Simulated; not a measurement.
# Se8Re4, r2SCAN: a self-consistent calculation at fixed positions

Program: an electronic-structure code (development build), plane waves with its own PAW datasets. The cell is disordered. It was generated, and needn't be a real material.

## Input

Lengths are in Å, energies in eV and positions fractional. Keys for the starting density, mixing and convergence are left out.

```yaml
crystal:
  lattice:
    - [6.427666, -0.318387, -0.391015]
    - [-0.381716, 6.516092, -0.710699]
    - [-2.220883, -0.937933, 6.928563]
  atoms:
    - { symbol: Se, position: [0.522966, 0.470489, 0.45235] }
    - { symbol: Se, position: [0.936333, 0.825969, 0.917181] }
    - { symbol: Re, position: [0.434438, 0.984172, 0.322847] }
    - { symbol: Re, position: [0.705777, 0.341534, 0.831235] }
    - { symbol: Se, position: [0.119113, 0.57665, 0.182648] }
    - { symbol: Se, position: [0.505396, 0.861016, 0.700431] }
    - { symbol: Se, position: [0.136658, 0.478531, 0.528598] }
    - { symbol: Se, position: [0.724651, 0.6672, 0.198259] }
    - { symbol: Se, position: [0.745054, 0.260071, 0.220893] }
    - { symbol: Se, position: [0.314643, 0.669393, 0.928507] }
    - { symbol: Re, position: [0.964463, 0.045454, 0.527835] }
    - { symbol: Re, position: [0.265771, 0.219883, 0.983129] }
kpoints:
  mp_grid: { grid: [3, 3, 3], shift: [0.5, 0.5, 0.5] }
magnetization:
  spin_polarized: false
scf:
  occupations: { method: methfessel_paxton, width: 0.0237 }
  lower_state_search: "off"
hamiltonian:
  pseudopotentials: { kind: paw }
  xc: r2scan
basis:
  ecutwfc: 500
```

## Result

- Free energy: -87327.0489 eV per cell, -7277.2541 eV per atom (its zero depends on the PAW datasets)
- Energy extrapolated to zero smearing: -87327.0488 eV per cell
- Valence electrons: 188
- k-points at the start of the run: 14
- Spin: not polarised

Electrons near each atom are the smooth valence density's integral over a sphere (radii in Å: Se 1.40, Re 1.40). The spheres may overlap, only waves up to 11 Å⁻¹ are summed, and the values aren't ionic charges.

| Atom | Electrons |
|---|---|
| Se 1 | 14.78 |
| Se 2 | 14.77 |
| Re 3 | 13.02 |
| Re 4 | 12.98 |
| Se 5 | 14.92 |
| Se 6 | 14.79 |
| Se 7 | 14.86 |
| Se 8 | 14.91 |
| Se 9 | 14.89 |
| Se 10 | 14.88 |
| Re 11 | 12.96 |
| Re 12 | 13.01 |

Long-wave Fourier components of the smooth valence density, as its integral over the cell times exp(-iG·r), in electrons:

| h k l | d, Å | Re | Im |
|---|---|---|---|
| 0 0 1 | 6.619 | 7.01 | -12.3 |
| 0 1 0 | 6.299 | -19.7 | 10.8 |
| 1 0 0 | 5.921 | -7.73 | 0.20 |
| 1 0 -1 | 5.615 | -0.70 | -1.10 |
| 0 1 -1 | 5.322 | 4.64 | -1.94 |
| 1 -1 0 | 4.797 | -11.9 | 7.21 |
| 1 1 -1 | 4.285 | -4.55 | -2.20 |
| 1 -1 -1 | 4.103 | 9.71 | -25.6 |
| 0 1 1 | 4.057 | -7.20 | 26.1 |
| 1 1 0 | 3.953 | 7.56 | 7.05 |
| 1 0 1 | 3.754 | 17.0 | -3.23 |
| 1 -1 1 | 3.696 | -13.6 | -10.6 |
| 1 0 -2 | 3.523 | 16.3 | -22.1 |
| 1 1 -2 | 3.322 | 18.2 | -1.38 |

This state isn't known to be the ground state.
